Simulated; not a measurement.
# HgTl2In4, a composed functional: a self-consistent calculation at fixed positions

Program: an electronic-structure code (development build), plane waves with its own PAW datasets. The cell is a known structure type with other elements put in, then strained and with its atoms displaced. It was generated, and needn't be a real material.

## Input

Lengths are in Å, energies in eV and positions fractional. Keys for the starting density, mixing and convergence are left out.

```yaml
crystal:
  lattice:
    - [0.15699, 5.861941, 0.40785]
    - [5.887753, 0.15699, 0.002602]
    - [3.01977, 2.601648, -5.739806]
  atoms:
    - { symbol: Hg, position: [0.03045, 0.024086, 0.952637] }
    - { symbol: Tl, position: [0.520943, 0.498445, 0.008042] }
    - { symbol: In, position: [0.383819, 0.424673, 0.722462] }
    - { symbol: In, position: [0.579547, 0.130217, 0.280585] }
    - { symbol: In, position: [0.937051, 0.923318, 0.669379] }
    - { symbol: In, position: [0.150071, 0.682358, 0.251048] }
    - { symbol: Tl, position: [0.746598, 0.271842, 0.491296] }
kpoints:
  mp_grid: { grid: [2, 2, 2], shift: [0, 0, 0] }
magnetization:
  spin_polarized: false
scf:
  occupations: { method: fermi_dirac, width: 0.0417 }
hamiltonian:
  pseudopotentials: { kind: paw }
  xc: { exchange: pbesol, correlation: pbesol, exx: { coeff: 0.425 } }
basis:
  ecutwfc: 420
```

## Result

The hybrid ran on the mesh above. Its free energy and density were then corrected to a 3×4×3 mesh, by adding the change that a PBEsol run showed between the two meshes.

- Free energy: -58725.3585 eV per cell, -8389.3369 eV per atom (its zero depends on the PAW datasets)
- Valence electrons: 98
- k-points at the start of the run: 8
- Spin: not polarised

Electrons near each atom are the smooth valence density's integral over a sphere (radii in Å: Hg 1.40, Tl 1.40, In 1.40). The spheres may overlap, only waves up to 11 Å⁻¹ are summed, and the values aren't ionic charges.

| Atom | Electrons |
|---|---|
| Hg 1 | 18.82 |
| Tl 2 | 11.68 |
| In 3 | 11.54 |
| In 4 | 11.81 |
| In 5 | 11.69 |
| In 6 | 11.50 |
| Tl 7 | 11.77 |

Long-wave Fourier components of the smooth valence density, as its integral over the cell times exp(-iG·r), in electrons:

| h k l | d, Å | Re | Im |
|---|---|---|---|
| 0 0 1 | 5.902 | 7.35 | 2.65 |
| 1 0 0 | 5.526 | 4.97 | 2.11 |
| 0 1 1 | 5.274 | 5.52 | 9.25 |
| 0 1 0 | 5.254 | 7.77 | -10.9 |
| 1 0 1 | 4.953 | 5.56 | -4.54 |
| 1 1 1 | 4.250 | 14.5 | -2.31 |
| 1 -1 0 | 4.029 | 15.5 | -6.52 |
| 1 1 0 | 3.620 | 40.6 | 24.0 |
| 1 -1 -1 | 3.491 | 30.9 | -35.7 |
| 1 0 -1 | 3.489 | 2.91 | -18.3 |
| 1 1 2 | 3.300 | 25.1 | -29.2 |
| 0 1 2 | 3.277 | 9.60 | -3.20 |
| 0 1 -1 | 3.263 | 0.74 | 4.02 |
| 1 -1 1 | 3.184 | 17.9 | 33.3 |

This state isn't known to be the ground state.
